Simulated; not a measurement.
# Pb4GaCu, a composed functional: a self-consistent calculation at fixed positions

Program: an electronic-structure code (development build), plane waves with its own PAW datasets. The cell is a known structure type with other elements put in, at an estimated volume. It was generated, and needn't be a real material.

## Input

Lengths are in Å, energies in eV and positions fractional. Keys for the starting density, mixing and convergence are left out.

```yaml
crystal:
  lattice:
    - [0.0, 5.543171, 0.0]
    - [5.543171, 0.0, 0.0]
    - [2.771585, 2.771585, -5.204475]
  atoms:
    - { symbol: Pb, position: [0.63705, 0.62495, 0.24778] }
    - { symbol: Pb, position: [0.37505, 0.88483, 0.75222] }
    - { symbol: Pb, position: [0.11517, 0.12727, 0.24778] }
    - { symbol: Pb, position: [0.87273, 0.36295, 0.75222] }
    - { symbol: Ga, position: [0.75, 0.25, 0.5] }
    - { symbol: Cu, position: [0.5, 0.5, 0.0] }
kpoints:
  mp_grid: { grid: [4, 4, 4], shift: [0.0, 0.0, 0.5] }
magnetization:
  spin_polarized: false
scf:
  occupations: { method: fermi_dirac }
  lower_state_search: "off"
hamiltonian:
  pseudopotentials: { kind: paw }
  xc: { exchange: r2scan, correlation: pbesol }
basis:
  ecutwfc: 500
```

## Result

- Free energy: -58166.9566 eV per cell, -9694.4928 eV per atom (its zero depends on the PAW datasets)
- Energy extrapolated to zero smearing: -58166.8991 eV per cell
- Valence electrons: 88
- k-points at the start of the run: 12
- Spin: not polarised

Electrons near each atom are the smooth valence density's integral over a sphere (radii in Å: Pb 1.40, Ga 1.40, Cu 1.40). The spheres may overlap, only waves up to 11 Å⁻¹ are summed, and the values aren't ionic charges.

| Atom | Electrons |
|---|---|
| Pb 1 | 12.18 |
| Pb 2 | 12.18 |
| Pb 3 | 12.18 |
| Pb 4 | 12.18 |
| Ga 5 | 13.11 |
| Cu 6 | 19.15 |

Long-wave Fourier components of the smooth valence density, as its integral over the cell times exp(-iG·r), in electrons:

| h k l | d, Å | Re | Im |
|---|---|---|---|
| 0 0 1 | 5.205 | 6.55 | 0.00 |
| 0 1 0 | 4.893 | -16.1 | -12.3 |
| 0 1 1 | 4.893 | -16.1 | 12.3 |
| 1 0 0 | 4.893 | -16.1 | 12.3 |
| 1 0 1 | 4.893 | -16.1 | -12.3 |
| 1 -1 0 | 3.920 | 5.72 | 0.00 |
| 1 1 1 | 3.920 | 5.72 | 0.00 |
| 1 1 0 | 3.131 | 24.2 | -31.1 |
| 1 1 2 | 3.131 | 24.2 | 31.1 |
| 1 -1 1 | 3.131 | 24.2 | -31.1 |
| 1 -1 -1 | 3.131 | 24.2 | 31.1 |
| 0 1 2 | 2.941 | -15.1 | -8.33 |
| 0 1 -1 | 2.941 | -15.1 | 8.33 |
| 1 0 2 | 2.941 | -15.1 | 8.33 |

This state isn't known to be the ground state.
